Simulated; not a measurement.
# Fe2Rb2S4, LDA: a self-consistent calculation at fixed positions

Program: an electronic-structure code (development build), plane waves with its own PAW datasets. The cell matches entry 1008342 of the Crystallography Open Database, at 0.997 times its volume per atom.

## Input

Lengths are in Å, energies in eV and positions fractional. Keys for the starting density, mixing and convergence are left out.

```yaml
crystal:
  lattice:
    - [3.59030904, 5.80272649, 0.0]
    - [3.59030904, -5.80272649, 0.0]
    - [2.05116568, 0.0, -5.02624287]
  atoms:
    - { symbol: Fe, position: [0.0, 0.0, 0.75], spin: 4, spin_axis: [-0.97297, 0.06924, 0.2203] }
    - { symbol: Fe, position: [0.0, 0.0, 0.25], spin: 4, spin_axis: [0.17221, -0.91972, 0.3528] }
    - { symbol: Rb, position: [0.354, 0.646, 0.75] }
    - { symbol: Rb, position: [0.646, 0.354, 0.25] }
    - { symbol: S, position: [0.299, 0.079, 0.93] }
    - { symbol: S, position: [0.921, 0.701, 0.57] }
    - { symbol: S, position: [0.701, 0.921, 0.07] }
    - { symbol: S, position: [0.079, 0.299, 0.43] }
kpoints:
  mp_grid: { grid: [3, 3, 4], shift: [0.0, 0.0, 0.0] }
magnetization:
  noncollinear: true
  spin_orbit: false
scf:
  occupations: { method: fermi_dirac }
hamiltonian:
  pseudopotentials: { kind: paw }
  xc: lda
basis:
  ecutwfc: 420
```

## Result

- Free energy: -18665.7531 eV per cell, -2333.2191 eV per atom (its zero depends on the PAW datasets)
- Energy extrapolated to zero smearing: -18665.7322 eV per cell
- Valence electrons: 74
- k-points at the start of the run: 14
- Spin: spinor wavefunctions
- Total spin moment of the cell: about (0.0, 0.0, 0.0) μB

Electrons near each atom are the smooth valence density's integral over a sphere (radii in Å: Fe 1.40, Rb 1.40, S 1.32). The spheres may overlap, only waves up to 11 Å⁻¹ are summed, and the values aren't ionic charges. The spin moments are the program's own, under a smooth weight round each atom that overlaps its neighbours', so an atom can show some of a neighbour's spin and they needn't add up to the total.

| Atom | Electrons | Spin moment (x, y, z), μB |
|---|---|---|
| Fe 1 | 15.93 | -1.93, 1.67, -0.22 |
| Fe 2 | 15.93 | 1.93, -1.67, 0.22 |
| Rb 3 | 7.44 | 0.00, 0.00, 0.00 |
| Rb 4 | 7.44 | 0.00, 0.00, 0.00 |
| S 5 | 5.33 | 0.04, -0.03, 0.00 |
| S 6 | 5.33 | 0.04, -0.03, 0.00 |
| S 7 | 5.33 | -0.04, 0.03, 0.00 |
| S 8 | 5.33 | -0.04, 0.03, 0.00 |

Long-wave Fourier components of the smooth valence density, as its integral over the cell times exp(-iG·r), in electrons:

| h k l | d, Å | Re | Im |
|---|---|---|---|
| 1 -1 0 | 5.803 | 28.8 | 0.00 |
| 0 1 0 | 5.769 | 25.8 | 0.00 |
| 1 0 0 | 5.769 | 25.8 | 0.00 |
| 0 1 1 | 4.612 | -2.30 | 0.00 |
| 1 0 1 | 4.612 | 2.30 | 0.00 |
| 1 -1 1 | 3.799 | -4.26 | 0.00 |
| 1 -1 -1 | 3.799 | 4.26 | 0.00 |
| 1 -2 0 | 3.344 | 30.4 | 0.00 |
| 2 -1 0 | 3.344 | 30.4 | 0.00 |
| 1 1 0 | 3.324 | 24.6 | 0.00 |
| 0 1 -1 | 3.292 | 15.1 | 0.00 |
| 1 0 -1 | 3.292 | -15.1 | 0.00 |
| 1 -2 -1 | 3.066 | 3.23 | 0.00 |
| 2 -1 1 | 3.066 | -3.23 | 0.00 |

This state isn't known to be the ground state.
